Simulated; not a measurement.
# Cu2F4, PBE +U: a self-consistent calculation at fixed positions

Program: an electronic-structure code (development build), plane waves with its own PAW datasets. The cell is a known structure type with other elements put in, at an estimated volume. It was generated, and needn't be a real material.

## Input

Lengths are in Å, energies in eV and positions fractional. Keys for the starting density, mixing and convergence are left out.

```yaml
crystal:
  lattice:
    - [4.76675737, 0.0, 0.0]
    - [0.0, 4.76675737, 0.0]
    - [0.0, 0.0, 3.13343595]
  symmetry: { detect: false, time_reversal: true }
  atoms:
    - { symbol: Cu, position: [0.0, 0.0, 0.0], spin: 1.0 }
    - { symbol: Cu, position: [0.5, 0.5, 0.5], spin: 1.0 }
    - { symbol: F, position: [0.304, 0.304, 0.0] }
    - { symbol: F, position: [0.696, 0.696, 0.0] }
    - { symbol: F, position: [0.804, 0.196, 0.5] }
    - { symbol: F, position: [0.196, 0.804, 0.5] }
kpoints:
  mp_grid: { grid: [4, 4, 6], shift: [0.0, 0.0, 0.0] }
magnetization:
  spin_polarized: true
scf:
  occupations: { method: fermi_dirac, width: 0.0224 }
hamiltonian:
  pseudopotentials: { kind: paw }
  xc: pbe
  hubbard:
    projectors: all-electron-ortho-atomic
    sites: [{ species: Cu, l: d, u_eff: 4.28 }]
basis:
  ecutwfc: 420
```

## Result

- Free energy: -16480.0659 eV per cell, -2746.6776 eV per atom (its zero depends on the PAW datasets)
- Energy extrapolated to zero smearing: -16480.0659 eV per cell
- Valence electrons: 66
- k-points at the start of the run: 52
- Spin: collinear
- Total spin moment of the cell: about 0.0 μB

Electrons near each atom are the smooth valence density's integral over a sphere (radii in Å: Cu 1.40, F 0.96). The spheres may overlap, only waves up to 11 Å⁻¹ are summed, and the values aren't ionic charges. The spin moments are the program's own, from other spheres that don't overlap.

| Atom | Electrons | Spin moment, μB |
|---|---|---|
| Cu 1 | 18.49 | 0.78 |
| Cu 2 | 18.49 | -0.78 |
| F 3 | 6.72 | 0.03 |
| F 4 | 6.72 | 0.03 |
| F 5 | 6.72 | -0.03 |
| F 6 | 6.72 | -0.03 |

Long-wave Fourier components of the smooth valence density, as its integral over the cell times exp(-iG·r), in electrons:

| h k l | d, Å | Re | Im |
|---|---|---|---|
| 1 1 0 | 3.371 | 32.5 | 0.00 |
| 1 -1 0 | 3.371 | 32.5 | 0.00 |
| 0 1 1 | 2.618 | 20.2 | 0.00 |
| 0 1 -1 | 2.618 | 20.2 | 0.00 |
| 1 0 1 | 2.618 | 20.2 | 0.00 |
| 1 0 -1 | 2.618 | 20.2 | 0.00 |
| 0 2 0 | 2.383 | 11.0 | 0.00 |
| 2 0 0 | 2.383 | 11.0 | 0.00 |
| 1 1 1 | 2.295 | -16.1 | 0.00 |
| 1 1 -1 | 2.295 | -16.1 | 0.00 |
| 1 -1 1 | 2.295 | 16.1 | 0.00 |
| 1 -1 -1 | 2.295 | 16.1 | 0.00 |
| 1 2 0 | 2.132 | 10.2 | 0.00 |
| 1 -2 0 | 2.132 | -10.2 | 0.00 |

This state isn't known to be the ground state.
